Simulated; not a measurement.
# K4Ag2As2, PBE: a self-consistent calculation at fixed positions

Program: an electronic-structure code (development build), plane waves with its own PAW datasets. The cell is a known structure type with other elements put in, at an estimated volume. It was generated, and needn't be a real material.

## Input

Lengths are in Å, energies in eV and positions fractional. Keys for the starting density, mixing and convergence are left out.

```yaml
crystal:
  lattice:
    - [4.878958, 4.085226, 0.0]
    - [4.878958, -4.085226, 0.0]
    - [0.0, 0.0, -6.205547]
  atoms:
    - { symbol: K, position: [0.683, 0.963, 0.722] }
    - { symbol: K, position: [0.317, 0.037, 0.222] }
    - { symbol: K, position: [0.963, 0.683, 0.278] }
    - { symbol: K, position: [0.037, 0.317, 0.778] }
    - { symbol: Ag, position: [0.5052, 0.5052, 0.0] }
    - { symbol: Ag, position: [0.4948, 0.4948, 0.5] }
    - { symbol: As, position: [0.2158, 0.7842, 0.75] }
    - { symbol: As, position: [0.7842, 0.2158, 0.25] }
kpoints:
  mp_grid: { grid: [3, 3, 3], shift: [0.0, 0.0, 0.0] }
magnetization:
  spin_polarized: false
scf:
  occupations: { method: fermi_dirac }
  lower_state_search: "off"
hamiltonian:
  pseudopotentials: { kind: paw }
  xc: pbe
basis:
  ecutwfc: 420
```

## Result

- Free energy: -31047.2378 eV per cell, -3880.9047 eV per atom (its zero depends on the PAW datasets)
- Energy extrapolated to zero smearing: -31047.2367 eV per cell
- Valence electrons: 104
- k-points at the start of the run: 8
- Spin: not polarised

Electrons near each atom are the smooth valence density's integral over a sphere (radii in Å: K 1.40, Ag 1.40, As 1.40). The spheres may overlap, only waves up to 11 Å⁻¹ are summed, and the values aren't ionic charges.

| Atom | Electrons |
|---|---|
| K 1 | 7.84 |
| K 2 | 7.84 |
| K 3 | 7.84 |
| K 4 | 7.84 |
| Ag 5 | 17.94 |
| Ag 6 | 17.94 |
| As 7 | 13.91 |
| As 8 | 13.91 |

Long-wave Fourier components of the smooth valence density, as the integral over the cell of the density times exp(-iG·r), in electrons:

| h k l | d, Å | Re | Im |
|---|---|---|---|
| 0 1 0 | 6.264 | -19.9 | 0.00 |
| 1 0 0 | 6.264 | -19.9 | 0.00 |
| 1 1 0 | 4.879 | 41.1 | 0.00 |
| 0 1 1 | 4.409 | -15.5 | -1.59 |
| 0 1 -1 | 4.409 | 15.5 | -1.59 |
| 1 0 1 | 4.409 | 15.5 | -1.59 |
| 1 0 -1 | 4.409 | -15.5 | -1.59 |
| 1 -1 0 | 4.085 | 3.39 | 0.00 |
| 1 1 1 | 3.836 | 0.00 | -5.28 |
| 1 1 -1 | 3.836 | 0.00 | -5.28 |
| 1 -1 1 | 3.412 | -12.5 | 0.00 |
| 1 -1 -1 | 3.412 | 12.5 | 0.00 |
| 0 2 0 | 3.132 | 9.65 | 0.00 |
| 2 0 0 | 3.132 | 9.65 | 0.00 |

This state isn't known to be the ground state.
